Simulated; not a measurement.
# Pt3S4Sc2, PBE: a self-consistent calculation at fixed positions

Program: an electronic-structure code (development build), plane waves with its own PAW datasets. The cell is a known structure type with other elements put in, at an estimated volume. It was generated, and needn't be a real material.

## Input

Lengths are in Å, energies in eV and positions fractional. Keys for the starting density, mixing and convergence are left out.

```yaml
crystal:
  lattice:
    - [-4.989339, 0.0, 2.935716]
    - [4.989339, 0.0, 2.935716]
    - [0.0, 6.248159, 2.935716]
  atoms:
    - { symbol: Pt, position: [0.0, 0.0, 0.0] }
    - { symbol: S, position: [0.719, 0.049, 0.232] }
    - { symbol: S, position: [0.281, 0.951, 0.768] }
    - { symbol: S, position: [0.951, 0.281, 0.768] }
    - { symbol: S, position: [0.049, 0.719, 0.232] }
    - { symbol: Pt, position: [0.0, 0.5, 0.0] }
    - { symbol: Pt, position: [0.5, 0.0, 0.0] }
    - { symbol: Sc, position: [0.658, 0.658, 0.684] }
    - { symbol: Sc, position: [0.342, 0.342, 0.316] }
kpoints:
  mp_grid: { grid: [4, 4, 3], shift: [0.5, 0.5, 0.0] }
magnetization:
  spin_polarized: false
scf:
  occupations: { method: fermi_dirac }
  lower_state_search: "off"
hamiltonian:
  pseudopotentials: { kind: paw }
  xc: pbe
basis:
  ecutwfc: 420
```

## Result

- Free energy: -45448.2722 eV per cell, -5049.8080 eV per atom (its zero depends on the PAW datasets)
- Energy extrapolated to zero smearing: -45448.1355 eV per cell
- Valence electrons: 100
- k-points at the start of the run: 16
- Spin: not polarised

Electrons near each atom are the smooth valence density's integral over a sphere (radii in Å: Pt 1.40, S 1.32, Sc 1.40). The spheres may overlap, only waves up to 11 Å⁻¹ are summed, and the values aren't ionic charges.

| Atom | Electrons |
|---|---|
| Pt 1 | 17.79 |
| S 2 | 5.92 |
| S 3 | 5.92 |
| S 4 | 5.92 |
| S 5 | 5.92 |
| Pt 6 | 17.66 |
| Pt 7 | 17.66 |
| Sc 8 | 9.20 |
| Sc 9 | 9.20 |

Long-wave Fourier components of the smooth valence density, as its integral over the cell times exp(-iG·r), in electrons:

| h k l | d, Å | Re | Im |
|---|---|---|---|
| 0 0 1 | 6.248 | 42.2 | 0.00 |
| 1 -1 0 | 4.989 | -6.16 | 0.00 |
| 0 1 0 | 4.690 | 11.8 | 0.00 |
| 0 1 1 | 4.690 | 11.8 | 0.00 |
| 1 0 0 | 4.690 | 11.8 | 0.00 |
| 1 0 1 | 4.690 | 11.8 | 0.00 |
| 1 -1 1 | 3.899 | -20.0 | 0.00 |
| 1 -1 -1 | 3.899 | -20.0 | 0.00 |
| 0 1 2 | 3.216 | 20.9 | 0.00 |
| 0 1 -1 | 3.216 | 20.9 | 0.00 |
| 1 0 2 | 3.216 | 20.9 | 0.00 |
| 1 0 -1 | 3.216 | 20.9 | 0.00 |
| 0 0 2 | 3.124 | 14.6 | 0.00 |
| 1 1 1 | 2.936 | 11.4 | 0.00 |

This state isn't known to be the ground state.
